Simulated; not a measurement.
# Fe2Ir, PBE: a self-consistent calculation at fixed positions

Program: an electronic-structure code (development build), plane waves with its own PAW datasets. The cell is a known structure type with other elements put in, at an estimated volume, with no exact symmetry. It was generated, and needn't be a real material.

## Input

Lengths are in Å, energies in eV and positions fractional. Keys for the starting density, mixing and convergence are left out.

```yaml
crystal:
  lattice:
    - [2.59804106, 0.10968303, 0.04633821]
    - [-1.39164101, 2.24636931, -0.07231159]
    - [0.21127068, 0.12602324, 6.50194613]
  atoms:
    - { symbol: Fe, position: [0.017038017, 0.012949169, 0.001364586], spin: 3.44, spin_axis: [0.0, 0.0, 1.0] }
    - { symbol: Fe, position: [0.342819035, 0.688714861, 0.32364257], spin: 3.44, spin_axis: [0.86603, 0.0, -0.5] }
    - { symbol: Ir, position: [0.682097906, 0.325917047, 0.671039974] }
kpoints:
  mp_grid: { grid: [8, 8, 3], shift: [0.0, 0.5, 0.0] }
magnetization:
  noncollinear: true
  spin_orbit: false
scf:
  occupations: { method: fermi_dirac }
hamiltonian:
  pseudopotentials: { kind: paw }
  xc: pbe
basis:
  ecutwfc: 420
```

## Result

The moments were held by a constraint that the input above leaves out: spin_locking {"lock_directions": true}.

- Free energy: -20896.1023 eV per cell, -6965.3674 eV per atom (its zero depends on the PAW datasets)
- Energy extrapolated to zero smearing: -20896.0442 eV per cell
- Valence electrons: 49
- k-points at the start of the run: 96
- Spin: spinor wavefunctions
- Total spin moment of the cell: about (2.2, 0.0, 1.2) μB

Electrons near each atom are the smooth valence density's integral over a sphere (radii in Å: Fe 1.40, Ir 1.40). The spheres may overlap, only waves up to 11 Å⁻¹ are summed, and the values aren't ionic charges. The spin moments are the program's own, under a smooth weight round each atom that overlaps its neighbours', so an atom can show some of a neighbour's spin and they needn't add up to the total.

| Atom | Electrons | Spin moment (x, y, z), μB |
|---|---|---|
| Fe 1 | 15.84 | 0.01, 0.00, 2.25 |
| Fe 2 | 15.74 | 2.06, 0.00, -1.17 |
| Ir 3 | 16.30 | 0.05, 0.00, 0.06 |

Long-wave Fourier components of the smooth valence density, as its integral over the cell times exp(-iG·r), in electrons:

| h k l | d, Å | Re | Im |
|---|---|---|---|
| 0 0 1 | 6.498 | 1.02 | -0.12 |
| 0 0 2 | 3.249 | -1.09 | 0.39 |
| 0 1 0 | 2.304 | 2.61 | 1.64 |
| 1 0 0 | 2.264 | 1.25 | -2.43 |
| 1 -1 0 | 2.261 | -0.27 | 1.97 |
| 0 1 -1 | 2.174 | -0.66 | -2.01 |
| 0 1 1 | 2.169 | 24.4 | -1.38 |
| 1 0 1 | 2.167 | 0.49 | 1.55 |
| 1 -1 1 | 2.167 | 24.3 | -0.16 |
| 0 0 3 | 2.166 | 24.3 | 0.88 |
| 1 0 -1 | 2.110 | 23.6 | -2.35 |
| 1 -1 -1 | 2.105 | 2.06 | -2.13 |
| 1 -1 2 | 1.897 | 3.77 | -3.01 |
| 1 0 2 | 1.896 | 20.8 | -1.26 |
